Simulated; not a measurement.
# K2Sn2Hf2, r2SCAN: a self-consistent calculation at fixed positions

Program: an electronic-structure code (development build), plane waves with its own PAW datasets. The cell is a known structure type with other elements put in, at an estimated volume. It was generated, and needn't be a real material.

## Input

Lengths are in Å, energies in eV and positions fractional. Keys for the starting density, mixing and convergence are left out.

```yaml
crystal:
  lattice:
    - [2.090594, 3.621015, 0.0]
    - [-2.090594, 3.621015, 0.0]
    - [0.0, 0.0, 12.631033]
  atoms:
    - { symbol: K, position: [0.3333, 0.3334, 0.7018] }
    - { symbol: K, position: [0.6666, 0.6667, 0.2018] }
    - { symbol: Sn, position: [0.0, 0.0, 0.0] }
    - { symbol: Sn, position: [0.0, 0.0, 0.5] }
    - { symbol: Hf, position: [0.3333, 0.3334, 0.3923] }
    - { symbol: Hf, position: [0.6666, 0.6667, 0.8923] }
kpoints:
  mp_grid: { grid: [5, 5, 2], shift: [0.0, 0.0, 0.0] }
magnetization:
  spin_polarized: false
scf:
  occupations: { method: fermi_dirac }
  lower_state_search: "off"
hamiltonian:
  pseudopotentials: { kind: paw }
  xc: r2scan
basis:
  ecutwfc: 500
```

## Result

- Free energy: -46623.9986 eV per cell, -7770.6664 eV per atom (its zero depends on the PAW datasets)
- Energy extrapolated to zero smearing: -46623.9029 eV per cell
- Valence electrons: 98
- k-points at the start of the run: 18
- Spin: not polarised

Electrons near each atom are the smooth valence density's integral over a sphere (radii in Å: K 1.40, Sn 1.40, Hf 1.40). The spheres may overlap, only waves up to 11 Å⁻¹ are summed, and the values aren't ionic charges.

| Atom | Electrons |
|---|---|
| K 1 | 7.89 |
| K 2 | 7.89 |
| Sn 3 | 12.51 |
| Sn 4 | 12.51 |
| Hf 5 | 23.91 |
| Hf 6 | 23.91 |

Long-wave Fourier components of the smooth valence density, as its integral over the cell times exp(-iG·r), in electrons:

| h k l | d, Å | Re | Im |
|---|---|---|---|
| 0 0 2 | 6.316 | 22.3 | 36.9 |
| 0 1 0 | 3.621 | -6.06 | 0.01 |
| 1 0 0 | 3.621 | -6.06 | -0.01 |
| 1 1 0 | 3.621 | -6.05 | 0.00 |
| 0 1 1 | 3.481 | -11.1 | 28.5 |
| 0 1 -1 | 3.481 | 11.1 | 28.5 |
| 1 0 1 | 3.481 | -11.1 | 28.5 |
| 1 0 -1 | 3.481 | 11.1 | 28.5 |
| 1 1 1 | 3.481 | 11.1 | -28.5 |
| 1 1 -1 | 3.481 | -11.1 | -28.5 |
| 0 0 4 | 3.158 | -11.6 | 25.1 |
| 0 1 2 | 3.141 | 17.3 | -14.3 |
| 0 1 -2 | 3.141 | 17.3 | 14.3 |
| 1 0 2 | 3.141 | 17.3 | -14.3 |

This state isn't known to be the ground state.
